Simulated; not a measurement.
# ZrGeS4Li2, PBE: a self-consistent calculation at fixed positions

Program: an electronic-structure code (development build), plane waves with its own PAW datasets. The cell is a known structure type with other elements put in, then strained and with its atoms displaced. It was generated, and needn't be a real material.

## Input

Lengths are in Å, energies in eV and positions fractional. Keys for the starting density, mixing and convergence are left out.

```yaml
crystal:
  lattice:
    - [-3.262998, 3.248441, 3.644167]
    - [3.220767, -3.245576, 3.605816]
    - [3.144141, 3.126718, -3.64173]
  atoms:
    - { symbol: Zr, position: [0.988906, 0.990322, 0.994267] }
    - { symbol: Ge, position: [0.505569, 0.502399, 0.003697] }
    - { symbol: S, position: [0.462836, 0.461605, 0.602893] }
    - { symbol: S, position: [0.535782, 0.136785, 0.006967] }
    - { symbol: S, position: [0.862777, 0.862727, 0.392735] }
    - { symbol: S, position: [0.146409, 0.540465, 0.012211] }
    - { symbol: Li, position: [0.749491, 0.24916, 0.497288] }
    - { symbol: Li, position: [0.2431, 0.749306, 0.494188] }
kpoints:
  mp_grid: { grid: [4, 4, 4], shift: [0.5, 0.0, 0.0] }
magnetization:
  spin_polarized: false
scf:
  occupations: { method: fermi_dirac, width: 0.0754 }
  lower_state_search: "off"
hamiltonian:
  pseudopotentials: { kind: paw }
  xc: pbe
basis:
  ecutwfc: 420
```

## Result

- Free energy: -12502.0652 eV per cell, -1562.7581 eV per atom (its zero depends on the PAW datasets)
- Energy extrapolated to zero smearing: -12502.0118 eV per cell
- Valence electrons: 56
- k-points at the start of the run: 32
- Spin: not polarised

Electrons near each atom are the smooth valence density's integral over a sphere (radii in Å: Zr 1.40, Ge 1.40, S 1.32, Li 1.40). The spheres may overlap, only waves up to 11 Å⁻¹ are summed, and the values aren't ionic charges.

| Atom | Electrons |
|---|---|
| Zr 1 | 9.75 |
| Ge 2 | 13.76 |
| S 3 | 5.50 |
| S 4 | 5.45 |
| S 5 | 5.54 |
| S 6 | 5.45 |
| Li 7 | 3.02 |
| Li 8 | 3.04 |

Long-wave Fourier components of the smooth valence density, as its integral over the cell times exp(-iG·r), in electrons:

| h k l | d, Å | Re | Im |
|---|---|---|---|
| 1 0 -1 | 4.809 | -5.99 | 0.51 |
| 1 0 0 | 4.787 | -5.98 | 0.82 |
| 0 1 -1 | 4.785 | -5.93 | 0.28 |
| 0 1 0 | 4.755 | -5.83 | 0.77 |
| 1 -1 0 | 4.588 | 17.0 | -0.17 |
| 0 0 1 | 4.420 | 16.8 | -0.69 |
| 1 1 -1 | 3.625 | 6.88 | 0.36 |
| 1 -1 1 | 3.186 | 10.8 | 0.34 |
| 1 -1 -1 | 3.181 | 10.7 | -0.30 |
| 2 0 -1 | 2.856 | 18.0 | -7.47 |
| 0 2 -1 | 2.833 | 18.1 | -7.32 |
| 1 1 -2 | 2.813 | 17.5 | 7.40 |
| 1 1 0 | 2.792 | 17.9 | 7.93 |
| 2 -1 -1 | 2.694 | -2.68 | 4.97 |

This state isn't known to be the ground state.
